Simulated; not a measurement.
# CrNa3F6, PBE with on-site exact exchange: a self-consistent calculation at fixed positions

Program: an electronic-structure code (development build), plane waves with its own PAW datasets. The cell is a known structure type with other elements put in, at an estimated volume. It was generated, and needn't be a real material.

## Input

Lengths are in Å, energies in eV and positions fractional. Keys for the starting density, mixing and convergence are left out.

```yaml
crystal:
  lattice:
    - [0.0, 5.6872035, 0.0]
    - [2.84628068, -2.84360226, 4.02157209]
    - [2.84628068, 2.84360226, -4.02157209]
  atoms:
    - { symbol: Cr, position: [0.0, 0.0, 0.0], spin: -1.33 }
    - { symbol: Na, position: [0.5, 0.5, 0.5] }
    - { symbol: Na, position: [0.7515, 0.2515, 0.7485] }
    - { symbol: Na, position: [0.2485, 0.7485, 0.2515] }
    - { symbol: F, position: [0.2192, 0.2192, 0.7808] }
    - { symbol: F, position: [0.7808, 0.7808, 0.2192] }
    - { symbol: F, position: [0.2166, 0.2335, 0.2335] }
    - { symbol: F, position: [0.7834, 0.7665, 0.7665] }
    - { symbol: F, position: [0.7834, 0.2335, 0.2335] }
    - { symbol: F, position: [0.2166, 0.7665, 0.7665] }
kpoints:
  mp_grid: { grid: [4, 4, 4], shift: [0.0, 0.0, 0.0] }
magnetization:
  spin_polarized: true
scf:
  occupations: { method: fermi_dirac, width: 0.0932 }
hamiltonian:
  pseudopotentials: { kind: paw }
  xc: pbe
  hubbard:
    projectors: all-electron-ortho-atomic
    sites: [{ species: Cr, l: d, exx: { coeff: 0.12 } }]
basis:
  ecutwfc: 420
```

## Result

- Free energy: -12694.2664 eV per cell, -1269.4266 eV per atom (its zero depends on the PAW datasets)
- Valence electrons: 83
- Spin: collinear
- Total spin moment of the cell: about -3.0 μB

Electrons near each atom are the smooth valence density's integral over a sphere (radii in Å: Cr 1.40, Na 1.40, F 0.96). The spheres may overlap, only waves up to 11 Å⁻¹ are summed, and the values aren't ionic charges. The spin moments are the program's own, from other spheres that don't overlap.

| Atom | Electrons | Spin moment, μB |
|---|---|---|
| Cr 1 | 15.96 | -2.20 |
| Na 2 | 8.56 | 0.00 |
| Na 3 | 8.09 | 0.00 |
| Na 4 | 8.09 | 0.00 |
| F 5 | 6.80 | -0.03 |
| F 6 | 6.80 | -0.03 |
| F 7 | 6.78 | -0.02 |
| F 8 | 6.78 | -0.02 |
| F 9 | 6.78 | -0.02 |
| F 10 | 6.78 | -0.02 |

Eigenvalues of the Hubbard occupation matrices (spin up; spin down):

- Cr 1 3d: 0.11 0.12 0.12 0.21 0.23; 0.25 0.26 0.97 0.97 0.97

Long-wave Fourier components of the smooth valence density, as its integral over the cell times exp(-iG·r), in electrons:

| h k l | d, Å | Re | Im |
|---|---|---|---|
| 0 0 1 | 4.646 | 8.64 | 0.00 |
| 0 1 0 | 4.646 | 8.64 | 0.00 |
| 1 0 0 | 4.644 | 11.7 | 0.00 |
| 1 -1 1 | 4.644 | 11.7 | 0.00 |
| 1 0 1 | 4.023 | 16.5 | 0.00 |
| 1 -1 0 | 4.023 | 16.5 | 0.00 |
| 0 1 -1 | 4.022 | 16.9 | 0.00 |
| 0 1 1 | 2.846 | 18.2 | 0.00 |
| 1 0 -1 | 2.844 | 18.9 | 0.00 |
| 1 1 0 | 2.844 | 18.9 | 0.00 |
| 1 -2 1 | 2.844 | 18.9 | 0.00 |
| 1 -1 2 | 2.844 | 18.9 | 0.00 |
| 2 -1 1 | 2.844 | 19.5 | 0.00 |
| 0 1 -2 | 2.425 | -1.02 | 0.00 |

This state isn't known to be the ground state.
